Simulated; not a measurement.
# Os4Hg8, PBE: a self-consistent calculation at fixed positions

Program: an electronic-structure code (development build), plane waves with its own PAW datasets. The cell is a known structure type with other elements put in, at an estimated volume. It was generated, and needn't be a real material.

## Input

Lengths are in Å, energies in eV and positions fractional. Keys for the starting density, mixing and convergence are left out.

```yaml
crystal:
  lattice:
    - [5.982731, 0.0, 0.0]
    - [0.0, 5.982731, 0.0]
    - [0.0, 0.0, 5.982731]
  atoms:
    - { symbol: Os, position: [0.0, 0.0, 0.0] }
    - { symbol: Os, position: [0.5, 0.0, 0.5] }
    - { symbol: Os, position: [0.5, 0.5, 0.0] }
    - { symbol: Os, position: [0.0, 0.5, 0.5] }
    - { symbol: Hg, position: [0.382, 0.382, 0.382] }
    - { symbol: Hg, position: [0.118, 0.618, 0.882] }
    - { symbol: Hg, position: [0.882, 0.118, 0.618] }
    - { symbol: Hg, position: [0.618, 0.882, 0.118] }
    - { symbol: Hg, position: [0.618, 0.618, 0.618] }
    - { symbol: Hg, position: [0.882, 0.382, 0.118] }
    - { symbol: Hg, position: [0.118, 0.882, 0.382] }
    - { symbol: Hg, position: [0.382, 0.118, 0.882] }
kpoints:
  mp_grid: { grid: [3, 3, 3], shift: [0.0, 0.0, 0.0] }
magnetization:
  spin_polarized: false
scf:
  occupations: { method: fermi_dirac, width: 0.0156 }
  lower_state_search: "off"
hamiltonian:
  pseudopotentials: { kind: paw }
  xc: pbe
basis:
  ecutwfc: 420
```

## Result

- Free energy: -156021.0553 eV per cell, -13001.7546 eV per atom (its zero depends on the PAW datasets)
- Energy extrapolated to zero smearing: -156021.0503 eV per cell
- Valence electrons: 224
- k-points at the start of the run: 4
- Spin: not polarised

Electrons near each atom are the smooth valence density's integral over a sphere (radii in Å: Os 1.40, Hg 1.40). The spheres may overlap, only waves up to 11 Å⁻¹ are summed, and the values aren't ionic charges.

| Atom | Electrons |
|---|---|
| Os 1 | 15.30 |
| Os 2 | 15.30 |
| Os 3 | 15.30 |
| Os 4 | 15.30 |
| Hg 5 | 19.10 |
| Hg 6 | 19.10 |
| Hg 7 | 19.10 |
| Hg 8 | 19.10 |
| Hg 9 | 19.10 |
| Hg 10 | 19.10 |
| Hg 11 | 19.10 |
| Hg 12 | 19.10 |

Long-wave Fourier components of the smooth valence density, as its integral over the cell times exp(-iG·r), in electrons:

| h k l | d, Å | Re | Im |
|---|---|---|---|
| 1 1 1 | 3.454 | -2.83 | 0.00 |
| 1 1 -1 | 3.454 | -2.83 | 0.00 |
| 1 -1 1 | 3.454 | -2.83 | 0.00 |
| 1 -1 -1 | 3.454 | -2.83 | 0.00 |
| 0 0 2 | 2.991 | 45.1 | 0.00 |
| 0 2 0 | 2.991 | 45.1 | 0.00 |
| 2 0 0 | 2.991 | 45.1 | 0.00 |
| 0 2 1 | 2.676 | 60.3 | 0.00 |
| 0 2 -1 | 2.676 | -60.3 | 0.00 |
| 1 0 2 | 2.676 | 60.3 | 0.00 |
| 1 0 -2 | 2.676 | -60.3 | 0.00 |
| 2 1 0 | 2.676 | 60.3 | 0.00 |
| 2 -1 0 | 2.676 | -60.3 | 0.00 |
| 1 1 2 | 2.442 | -40.3 | 0.00 |

This state isn't known to be the ground state.
